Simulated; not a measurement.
# O4Al2Rb2, a composed functional: a self-consistent calculation at fixed positions

Program: an electronic-structure code (development build), plane waves with its own PAW datasets. The cell matches entry 1541490 of the Crystallography Open Database, at 0.971 times its volume per atom.

## Input

Lengths are in Å, energies in eV and positions fractional. Keys for the starting density, mixing and convergence are left out.

```yaml
crystal:
  lattice:
    - [0.0, 3.916812, 3.916812]
    - [3.916812, 0.0, 3.916812]
    - [3.916812, 3.916812, 0.0]
  atoms:
    - { symbol: O, position: [0.125, 0.125, 0.125] }
    - { symbol: O, position: [0.625, 0.125, 0.125] }
    - { symbol: O, position: [0.125, 0.125, 0.625] }
    - { symbol: O, position: [0.125, 0.625, 0.125] }
    - { symbol: Al, position: [0.0, 0.0, 0.0] }
    - { symbol: Al, position: [0.25, 0.25, 0.25] }
    - { symbol: Rb, position: [0.5, 0.5, 0.5] }
    - { symbol: Rb, position: [0.75, 0.75, 0.75] }
kpoints:
  mp_grid: { grid: [4, 4, 4], shift: [0.0, 0.0, 0.0] }
magnetization:
  spin_polarized: false
scf:
  occupations: { method: fermi_dirac }
  lower_state_search: "off"
hamiltonian:
  pseudopotentials: { kind: paw }
  xc: { exchange: r2scan, correlation: pbe }
basis:
  ecutwfc: 500
```

## Result

- Free energy: -9922.2615 eV per cell, -1240.2827 eV per atom (its zero depends on the PAW datasets)
- Energy extrapolated to zero smearing: -9922.2615 eV per cell
- Valence electrons: 48
- k-points at the start of the run: 8
- Spin: not polarised

Electrons near each atom are the smooth valence density's integral over a sphere (radii in Å: O 0.95, Al 1.40, Rb 1.40). The spheres may overlap, only waves up to 11 Å⁻¹ are summed, and the values aren't ionic charges.

| Atom | Electrons |
|---|---|
| O 1 | 5.93 |
| O 2 | 5.93 |
| O 3 | 5.93 |
| O 4 | 5.93 |
| Al 5 | 5.38 |
| Al 6 | 5.38 |
| Rb 7 | 7.48 |
| Rb 8 | 7.48 |

Long-wave Fourier components of the smooth valence density, as its integral over the cell times exp(-iG·r), in electrons:

| h k l | d, Å | Re | Im |
|---|---|---|---|
| 0 0 1 | 4.523 | 3.07 | -3.07 |
| 0 1 0 | 4.523 | 3.07 | -3.07 |
| 1 0 0 | 4.523 | 3.07 | -3.07 |
| 1 1 1 | 4.523 | 3.07 | 3.07 |
| 0 1 -1 | 2.770 | 7.98 | 0.00 |
| 1 0 -1 | 2.770 | 7.98 | 0.00 |
| 1 1 2 | 2.770 | 7.98 | 0.00 |
| 1 2 1 | 2.770 | 7.98 | 0.00 |
| 1 -1 0 | 2.770 | 7.98 | 0.00 |
| 2 1 1 | 2.770 | 7.98 | 0.00 |
| 0 1 2 | 2.362 | -8.14 | -8.14 |
| 0 2 1 | 2.362 | -8.14 | -8.14 |
| 1 0 2 | 2.362 | -8.14 | -8.14 |
| 1 1 -1 | 2.362 | -8.14 | 8.14 |

This state isn't known to be the ground state.
